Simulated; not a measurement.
# P3Yb, PBE: a self-consistent calculation at fixed positions

Program: an electronic-structure code (development build), plane waves with its own PAW datasets. The cell is a known structure type with other elements put in, at an estimated volume. It was generated, and needn't be a real material.

## Input

Lengths are in Å, energies in eV and positions fractional. Keys for the starting density, mixing and convergence are left out.

```yaml
crystal:
  lattice:
    - [4.1881361, 0.0, 0.0]
    - [0.0, 4.1881361, 0.0]
    - [0.0, 0.0, 4.08559273]
  atoms:
    - { symbol: P, position: [0.0, 0.5, 0.5] }
    - { symbol: P, position: [0.5, 0.0, 0.5] }
    - { symbol: P, position: [0.5, 0.5, 0.0] }
    - { symbol: Yb, position: [0.0, 0.0, 0.0], spin: 1, spin_axis: [1.0, 0.0, 0.0] }
kpoints:
  mp_grid: { grid: [4, 4, 5], shift: [0.0, 0.0, 0.0] }
magnetization:
  noncollinear: true
  spin_orbit: false
  spin_spiral: { q: [0.0, 0.0, 0.0] }
scf:
  occupations: { method: cold, width: 0.1341 }
hamiltonian:
  pseudopotentials: { kind: paw }
  xc: pbe
basis:
  ecutwfc: 420
```

## Result

- Free energy: -16063.1513 eV per cell, -4015.7878 eV per atom (its zero depends on the PAW datasets)
- Energy extrapolated to zero smearing: -16063.1520 eV per cell
- Valence electrons: 39
- k-points at the start of the run: 18
- Spin: spinor wavefunctions, with every site's spin moment under 0.01 μB

Electrons near each atom are the smooth valence density's integral over a sphere (radii in Å: P 1.39, Yb 1.40). The spheres may overlap, only waves up to 11 Å⁻¹ are summed, and the values aren't ionic charges.

| Atom | Electrons |
|---|---|
| P 1 | 4.27 |
| P 2 | 4.27 |
| P 3 | 4.25 |
| Yb 4 | 22.14 |

Long-wave Fourier components of the smooth valence density, as its integral over the cell times exp(-iG·r), in electrons:

| h k l | d, Å | Re | Im |
|---|---|---|---|
| 0 1 0 | 4.188 | 16.4 | 0.00 |
| 1 0 0 | 4.188 | 16.4 | 0.00 |
| 0 0 1 | 4.086 | 16.2 | 0.00 |
| 1 1 0 | 2.962 | 14.6 | 0.00 |
| 1 -1 0 | 2.962 | 14.6 | 0.00 |
| 0 1 1 | 2.925 | 14.5 | 0.00 |
| 0 1 -1 | 2.925 | 14.5 | 0.00 |
| 1 0 1 | 2.925 | 14.5 | 0.00 |
| 1 0 -1 | 2.925 | 14.5 | 0.00 |
| 1 1 1 | 2.398 | 16.6 | 0.00 |
| 1 1 -1 | 2.398 | 16.6 | 0.00 |
| 1 -1 1 | 2.398 | 16.6 | 0.00 |
| 1 -1 -1 | 2.398 | 16.6 | 0.00 |
| 0 2 0 | 2.094 | 13.7 | 0.00 |

This state isn't known to be the ground state.
